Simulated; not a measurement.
# Zn2Ni2Cu4, r2SCAN: a self-consistent calculation at fixed positions

Program: an electronic-structure code (development build), plane waves with its own PAW datasets. The cell is a slab in vacuum. It was generated, and needn't be a real material.

## Input

Lengths are in Å, energies in eV and positions fractional. Keys for the starting density, mixing and convergence are left out.

```yaml
crystal:
  lattice:
    - [3.547097, 0.0, 0.0]
    - [0.003936, 3.541645, 0.0]
    - [0.0, 0.0, 22.21174468]
  atoms:
    - { symbol: Zn, position: [0.499859, 0.500467, 0.4607531] }
    - { symbol: Zn, position: [0.48061, 0.498918, 0.61731957] }
    - { symbol: Ni, position: [0.983591, 0.011489, 0.45907639] }
    - { symbol: Ni, position: [0.999667, 0.01414, 0.61671069] }
    - { symbol: Cu, position: [0.991913, 0.523626, 0.38268043] }
    - { symbol: Cu, position: [0.009809, 0.502584, 0.53661188] }
    - { symbol: Cu, position: [0.494321, 0.005688, 0.38360745] }
    - { symbol: Cu, position: [0.49167, 0.004318, 0.53831858] }
kpoints:
  mp_grid: { grid: [5, 5, 1], shift: [0.0, 0.0, 0.0] }
magnetization:
  spin_polarized: false
scf:
  occupations: { method: fermi_dirac }
  lower_state_search: "off"
hamiltonian:
  pseudopotentials: { kind: paw }
  xc: r2scan
efield:
  axis: 3
  dipole_correction: true
basis:
  ecutwfc: 500
```

## Result

- Free energy: -44864.7075 eV per cell, -5608.0884 eV per atom (its zero depends on the PAW datasets)
- Energy extrapolated to zero smearing: -44864.6288 eV per cell
- Valence electrons: 136
- k-points at the start of the run: 13
- Spin: not polarised

Electrons near each atom are the smooth valence density's integral over a sphere (radii in Å: Zn 1.40, Ni 1.38, Cu 1.40). The spheres may overlap, only waves up to 11 Å⁻¹ are summed, and the values aren't ionic charges.

| Atom | Electrons |
|---|---|
| Zn 1 | 11.92 |
| Zn 2 | 11.51 |
| Ni 3 | 18.05 |
| Ni 4 | 17.64 |
| Cu 5 | 18.70 |
| Cu 6 | 19.07 |
| Cu 7 | 18.72 |
| Cu 8 | 19.07 |

Long-wave Fourier components of the smooth valence density, as its integral over the cell times exp(-iG·r), in electrons:

| h k l | d, Å | Re | Im |
|---|---|---|---|
| 0 0 1 | 22.212 | -116 | -3.98 |
| 0 0 2 | 11.106 | 65.4 | 5.20 |
| 0 0 3 | 7.404 | -9.98 | -2.39 |
| 0 0 4 | 5.553 | -25.7 | -3.56 |
| 0 0 5 | 4.442 | 30.5 | 10.0 |
| 0 0 6 | 3.702 | -10.8 | -14.1 |
| 1 0 0 | 3.547 | 10.9 | -1.13 |
| 0 1 0 | 3.542 | 11.0 | -0.82 |
| 1 0 1 | 3.503 | -7.61 | 2.86 |
| 1 0 -1 | 3.503 | -11.0 | -1.04 |
| 0 1 1 | 3.498 | -7.55 | 3.08 |
| 0 1 -1 | 3.498 | -11.3 | -1.31 |
| 1 0 2 | 3.379 | 2.35 | -2.67 |
| 1 0 -2 | 3.379 | 8.01 | 1.95 |

This state isn't known to be the ground state.
